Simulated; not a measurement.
# RbH4B, a composed functional: a self-consistent calculation at fixed positions

Program: an electronic-structure code (development build), plane waves with its own PAW datasets. The cell is a crystal's, with a point defect. It was generated, and needn't be a real material.

## Input

Lengths are in Å, energies in eV and positions fractional. Keys for the starting density, mixing and convergence are left out.

```yaml
crystal:
  lattice:
    - [2.845319, 2.602179, 0.047612]
    - [2.836543, -2.593004, -0.035782]
    - [-0.008616, -0.063505, -3.931051]
  atoms:
    - { symbol: Rb, position: [0.009405, 0.990411, 0.005437] }
    - { symbol: H, position: [0.520148, 0.500426, 0.506103] }
    - { symbol: H, position: [0.516031, 0.263968, 0.660233] }
    - { symbol: H, position: [0.489625, 0.752762, 0.651353] }
    - { symbol: B, position: [0.277242, 0.492262, 0.312971] }
    - { symbol: H, position: [0.757496, 0.489096, 0.356331] }
kpoints:
  mp_grid: { grid: [5, 5, 5], shift: [0.0, 0.5, 0.5] }
magnetization:
  spin_polarized: false
scf:
  occupations: { method: fermi_dirac }
  lower_state_search: "off"
hamiltonian:
  pseudopotentials: { kind: paw }
  xc:
    exchange: { pbe: { weight: 1.0, kappa: 0.669, mu: 0.1979 } }
    correlation: pbesol
basis:
  ecutwfc: 420
```

## Result

- Free energy: -3471.4431 eV per cell, -578.5739 eV per atom (its zero depends on the PAW datasets)
- Energy extrapolated to zero smearing: -3471.4368 eV per cell
- Valence electrons: 16
- k-points at the start of the run: 63
- Spin: not polarised

Electrons near each atom are the smooth valence density's integral over a sphere (radii in Å: Rb 1.40, H 0.66, B 1.15). The spheres may overlap, only waves up to 11 Å⁻¹ are summed, and the values aren't ionic charges.

| Atom | Electrons |
|---|---|
| Rb 1 | 7.64 |
| H 2 | 0.86 |
| H 3 | 0.63 |
| H 4 | 0.61 |
| B 5 | 2.66 |
| H 6 | 0.59 |

Long-wave Fourier components of the smooth valence density, as its integral over the cell times exp(-iG·r), in electrons:

| h k l | d, Å | Re | Im |
|---|---|---|---|
| 0 0 1 | 3.929 | 2.72 | -1.23 |
| 1 0 0 | 3.839 | 2.83 | -1.30 |
| 0 1 0 | 3.827 | 1.97 | 0.18 |
| 1 1 0 | 2.841 | 4.74 | 0.52 |
| 1 0 -1 | 2.784 | 5.61 | 0.83 |
| 0 1 1 | 2.771 | 5.00 | 1.66 |
| 0 1 -1 | 2.713 | 4.96 | -1.17 |
| 1 0 1 | 2.710 | 4.39 | -1.22 |
| 1 -1 0 | 2.597 | 3.93 | -0.02 |
| 1 1 -1 | 2.307 | 1.89 | 0.19 |
| 1 1 1 | 2.298 | 2.38 | 0.10 |
| 1 -1 -1 | 2.199 | 1.79 | -0.01 |
| 1 -1 1 | 2.135 | 2.04 | -0.29 |
| 0 0 2 | 1.965 | 1.45 | -0.26 |

This state isn't known to be the ground state.
